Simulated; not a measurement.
# GaP, r2SCAN: a self-consistent calculation at fixed positions

Program: an electronic-structure code (development build), plane waves with its own PAW datasets. The cell is a known structure type with other elements put in, at an estimated volume. It was generated, and needn't be a real material.

## Input

Lengths are in Å, energies in eV and positions fractional. Keys for the starting density, mixing and convergence are left out.

```yaml
crystal:
  lattice:
    - [0.0, 2.781117, 2.781117]
    - [2.781117, 0.0, 2.781117]
    - [2.781117, 2.781117, 0.0]
  atoms:
    - { symbol: Ga, position: [0.0, 0.0, 0.0] }
    - { symbol: P, position: [0.25, 0.25, 0.25] }
kpoints:
  mp_grid: { grid: [6, 6, 6], shift: [0.0, 0.0, 0.0] }
magnetization:
  spin_polarized: false
scf:
  occupations: { method: fermi_dirac }
  lower_state_search: "off"
hamiltonian:
  pseudopotentials: { kind: paw }
  xc: r2scan
basis:
  ecutwfc: 500
```

## Result

- Free energy: -4550.4325 eV per cell, -2275.2163 eV per atom (its zero depends on the PAW datasets)
- Energy extrapolated to zero smearing: -4550.4325 eV per cell
- Valence electrons: 18
- k-points at the start of the run: 16
- Spin: not polarised

Electrons near each atom are the smooth valence density's integral over a sphere (radii in Å: Ga 1.40, P 1.39). The spheres may overlap, only waves up to 11 Å⁻¹ are summed, and the values aren't ionic charges.

| Atom | Electrons |
|---|---|
| Ga 1 | 12.12 |
| P 2 | 4.58 |

Long-wave Fourier components of the smooth valence density, as its integral over the cell times exp(-iG·r), in electrons:

| h k l | d, Å | Re | Im |
|---|---|---|---|
| 0 0 1 | 3.211 | 9.39 | -2.09 |
| 0 1 0 | 3.211 | 9.39 | -2.09 |
| 1 0 0 | 3.211 | 9.39 | -2.09 |
| 1 1 1 | 3.211 | 9.39 | 2.09 |
| 0 1 1 | 2.781 | 7.21 | 0.00 |
| 1 0 1 | 2.781 | 7.21 | 0.00 |
| 1 1 0 | 2.781 | 7.21 | 0.00 |
| 0 1 -1 | 1.966 | 7.09 | 0.00 |
| 1 0 -1 | 1.966 | 7.09 | 0.00 |
| 1 1 2 | 1.966 | 7.09 | 0.00 |
| 1 2 1 | 1.966 | 7.09 | 0.00 |
| 1 -1 0 | 1.966 | 7.09 | 0.00 |
| 2 1 1 | 1.966 | 7.09 | 0.00 |
| 0 1 2 | 1.677 | 5.94 | -0.13 |

This state isn't known to be the ground state.
